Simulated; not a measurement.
# Pt4As4Ce2, a composed functional: a self-consistent calculation at fixed positions

Program: an electronic-structure code (development build), plane waves with its own PAW datasets. The cell is a known structure type with other elements put in, then strained and with its atoms displaced. It was generated, and needn't be a real material.

## Input

Lengths are in Å, energies in eV and positions fractional. Keys for the starting density, mixing and convergence are left out.

```yaml
crystal:
  lattice:
    - [4.534048, 0.036375, 0.02386]
    - [0.036375, 4.427848, -0.111467]
    - [0.05678, -0.265261, 10.68666]
  atoms:
    - { symbol: Pt, position: [0.991865, 0.049453, 0.973303] }
    - { symbol: Pt, position: [0.522004, 0.525871, 0.002627] }
    - { symbol: As, position: [0.050177, 0.437696, 0.853369] }
    - { symbol: As, position: [0.470926, 0.072067, 0.135245] }
    - { symbol: Ce, position: [0.976928, 0.475304, 0.264903] }
    - { symbol: Ce, position: [0.488626, 0.038333, 0.76664] }
    - { symbol: As, position: [0.05277, 0.072168, 0.523085] }
    - { symbol: As, position: [0.457221, 0.492784, 0.527119] }
    - { symbol: Pt, position: [0.973841, 0.499185, 0.637944] }
    - { symbol: Pt, position: [0.574732, 0.943063, 0.385442] }
kpoints:
  mp_grid: { grid: [4, 4, 2], shift: [0.0, 0.0, 0.0] }
magnetization:
  spin_polarized: false
scf:
  occupations: { method: gaussian, width: 0.2244 }
  lower_state_search: "off"
hamiltonian:
  pseudopotentials: { kind: paw }
  xc: { exchange: { rpbe: 0.63, slater: 0.37 }, correlation: lyp }
basis:
  ecutwfc: 420
```

## Result

- Free energy: -81761.1993 eV per cell, -8176.1199 eV per atom (its zero depends on the PAW datasets)
- Energy extrapolated to zero smearing: -81761.0077 eV per cell
- Valence electrons: 156
- k-points at the start of the run: 20
- Spin: not polarised

Electrons near each atom are the smooth valence density's integral over a sphere (radii in Å: Pt 1.40, As 1.40, Ce 1.40). The spheres may overlap, only waves up to 11 Å⁻¹ are summed, and the values aren't ionic charges.

| Atom | Electrons |
|---|---|
| Pt 1 | 17.06 |
| Pt 2 | 16.89 |
| As 3 | 14.61 |
| As 4 | 14.03 |
| Ce 5 | 9.22 |
| Ce 6 | 9.32 |
| As 7 | 14.36 |
| As 8 | 14.17 |
| Pt 9 | 17.35 |
| Pt 10 | 16.93 |

Long-wave Fourier components of the smooth valence density, as its integral over the cell times exp(-iG·r), in electrons:

| h k l | d, Å | Re | Im |
|---|---|---|---|
| 0 0 1 | 10.676 | 0.03 | 9.54 |
| 0 0 2 | 5.338 | 31.9 | -0.38 |
| 1 0 0 | 4.533 | 0.67 | -1.25 |
| 0 1 0 | 4.423 | -2.94 | -16.0 |
| 1 0 1 | 4.190 | 4.57 | 24.3 |
| 0 1 -1 | 4.161 | -3.72 | 14.1 |
| 1 0 -1 | 4.156 | -8.01 | -25.1 |
| 0 1 1 | 4.016 | 6.40 | -26.1 |
| 0 0 3 | 3.559 | 1.54 | 9.51 |
| 0 1 -2 | 3.493 | 7.96 | -11.4 |
| 1 0 2 | 3.475 | -9.85 | 0.09 |
| 1 0 -2 | 3.437 | -0.89 | -5.51 |
| 0 1 2 | 3.325 | -1.78 | 6.71 |
| 1 1 0 | 3.193 | -13.5 | -9.89 |

This state isn't known to be the ground state.
